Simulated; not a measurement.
# RbO8AuSe2, a composed functional: a self-consistent calculation at fixed positions

Program: an electronic-structure code (development build), plane waves with its own PAW datasets. The cell is a known structure type with other elements put in, at an estimated volume, with no exact symmetry. It was generated, and needn't be a real material.

## Input

Lengths are in Å, energies in eV and positions fractional. Keys for the starting density, mixing and convergence are left out.

```yaml
crystal:
  lattice:
    - [-0.00110108, 5.24586421, -0.00894729]
    - [5.38169921, -2.62406859, 0.01357004]
    - [3.27426641, 0.01063681, -6.63709711]
  atoms:
    - { symbol: Rb, position: [0.495086, 0.996159, 0.501151] }
    - { symbol: O, position: [0.680575, 0.349853, 0.075124] }
    - { symbol: O, position: [0.321014, 0.650618, 0.923368] }
    - { symbol: Au, position: [0.001994, 0.998074, 0.000364] }
    - { symbol: O, position: [0.365457, 0.22617, 0.789349] }
    - { symbol: O, position: [0.133674, 0.765697, 0.213886] }
    - { symbol: O, position: [0.630219, 0.76296, 0.210191] }
    - { symbol: O, position: [0.870895, 0.245841, 0.790919] }
    - { symbol: Se, position: [0.700627, 0.398428, 0.835768] }
    - { symbol: Se, position: [0.30099, 0.607081, 0.156146] }
    - { symbol: O, position: [0.851037, 0.705296, 0.673472] }
    - { symbol: O, position: [0.145339, 0.292327, 0.328359] }
kpoints:
  mp_grid: { grid: [4, 4, 3], shift: [0.5, 0.5, 0.0] }
magnetization:
  spin_polarized: false
scf:
  occupations: { method: fermi_dirac }
  lower_state_search: "off"
hamiltonian:
  pseudopotentials: { kind: paw }
  xc: { exchange: r2scan, correlation: pbesol }
basis:
  ecutwfc: 500
```

## Result

- Free energy: -31977.7314 eV per cell, -2664.8110 eV per atom (its zero depends on the PAW datasets)
- Energy extrapolated to zero smearing: -31977.7314 eV per cell
- Valence electrons: 108
- k-points at the start of the run: 24
- Spin: not polarised

Electrons near each atom are the smooth valence density's integral over a sphere (radii in Å: Rb 1.40, O 0.95, Au 1.40, Se 1.40). The spheres may overlap, only waves up to 11 Å⁻¹ are summed, and the values aren't ionic charges.

| Atom | Electrons |
|---|---|
| Rb 1 | 7.47 |
| O 2 | 5.75 |
| O 3 | 5.79 |
| Au 4 | 18.03 |
| O 5 | 5.79 |
| O 6 | 5.79 |
| O 7 | 5.79 |
| O 8 | 5.86 |
| Se 9 | 18.28 |
| Se 10 | 18.01 |
| O 11 | 5.90 |
| O 12 | 5.81 |

Long-wave Fourier components of the smooth valence density, as its integral over the cell times exp(-iG·r), in electrons:

| h k l | d, Å | Re | Im |
|---|---|---|---|
| 0 0 1 | 6.643 | 35.0 | 0.42 |
| 0 1 1 | 5.127 | 15.0 | -0.15 |
| 0 1 0 | 4.830 | -6.45 | 0.66 |
| 1 -1 0 | 4.614 | 1.20 | -0.78 |
| 1 0 0 | 4.606 | 2.77 | -0.43 |
| 1 0 1 | 4.231 | -13.8 | -0.33 |
| 1 -1 -1 | 4.222 | -15.0 | 0.30 |
| 0 1 2 | 3.568 | 45.5 | 0.59 |
| 1 -1 1 | 3.467 | 28.0 | -0.10 |
| 1 0 -1 | 3.456 | 28.5 | -0.34 |
| 0 0 2 | 3.321 | -8.76 | -0.28 |
| 0 1 -1 | 3.279 | -22.7 | 0.94 |
| 1 0 2 | 3.016 | -0.52 | -0.43 |
| 1 -1 -2 | 3.008 | -0.65 | 0.88 |

This state isn't known to be the ground state.
